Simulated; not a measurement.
# O2CrNa, a composed functional: a self-consistent calculation at fixed positions

Program: an electronic-structure code (development build), plane waves with its own PAW datasets. The cell is a known structure type with other elements put in, at an estimated volume. It was generated, and needn't be a real material.

## Input

Lengths are in Å, energies in eV and positions fractional. Keys for the starting density, mixing and convergence are left out.

```yaml
crystal:
  lattice:
    - [0.0, 2.907308, 0.0]
    - [2.709082, -1.453654, 0.0]
    - [-0.71904, 1.453654, -5.322609]
  atoms:
    - { symbol: O, position: [0.278, 0.761, 0.205] }
    - { symbol: O, position: [0.722, 0.239, 0.795] }
    - { symbol: Cr, position: [0.0, 0.0, 0.0], spin: 3.0 }
    - { symbol: Na, position: [0.5, 0.5, 0.5] }
kpoints:
  mp_grid: { grid: [4, 4, 2], shift: [0, 0, 0] }
magnetization:
  spin_polarized: true
scf:
  occupations: { method: gaussian, width: 0.2817 }
hamiltonian:
  pseudopotentials: { kind: paw }
  xc: { preset: r2scan0, exx: 0.364 }
basis:
  ecutwfc: 500
```

## Result

The hybrid ran on the mesh above. Its free energy and density were then corrected to a 7×7×4 mesh, by adding the change that an r2SCAN run showed between the two meshes.

- Free energy: -6008.8664 eV per cell, -1502.2166 eV per atom (its zero depends on the PAW datasets)
- Valence electrons: 35
- k-points at the start of the run: 20
- Spin: collinear
- Total spin moment of the cell: about 3.0 μB

Electrons near each atom are the smooth valence density's integral over a sphere (radii in Å: O 0.95, Cr 1.40, Na 1.40). The spheres may overlap, only waves up to 11 Å⁻¹ are summed, and the values aren't ionic charges. The spin moments are the program's own, from other spheres that don't overlap.

| Atom | Electrons | Spin moment, μB |
|---|---|---|
| O 1 | 5.80 | 0.02 |
| O 2 | 5.80 | 0.02 |
| Cr 3 | 13.73 | 2.51 |
| Na 4 | 8.55 | 0.00 |

Long-wave Fourier components of the smooth valence density, as its integral over the cell times exp(-iG·r), in electrons:

| h k l | d, Å | Re | Im |
|---|---|---|---|
| 0 0 1 | 5.323 | 7.06 | 0.00 |
| 0 1 0 | 2.685 | 2.78 | 0.00 |
| 0 0 2 | 2.661 | 7.73 | 0.00 |
| 0 1 -1 | 2.538 | 6.83 | 0.00 |
| 1 0 0 | 2.523 | 0.55 | 0.00 |
| 1 -1 1 | 2.523 | 0.55 | 0.00 |
| 1 0 1 | 2.451 | 6.32 | 0.00 |
| 1 -1 0 | 2.451 | 6.32 | 0.00 |
| 0 1 1 | 2.278 | 20.5 | 0.00 |
| 1 -1 2 | 2.140 | 18.7 | 0.00 |
| 1 0 -1 | 2.140 | 18.7 | 0.00 |
| 0 1 -2 | 2.031 | -2.37 | 0.00 |
| 1 0 2 | 2.014 | -1.02 | 0.00 |
| 1 -1 -1 | 2.014 | -1.02 | 0.00 |

This state isn't known to be the ground state. A hybrid can settle in a wrong state on a partly filled d or f shell, so these values are doubtful.
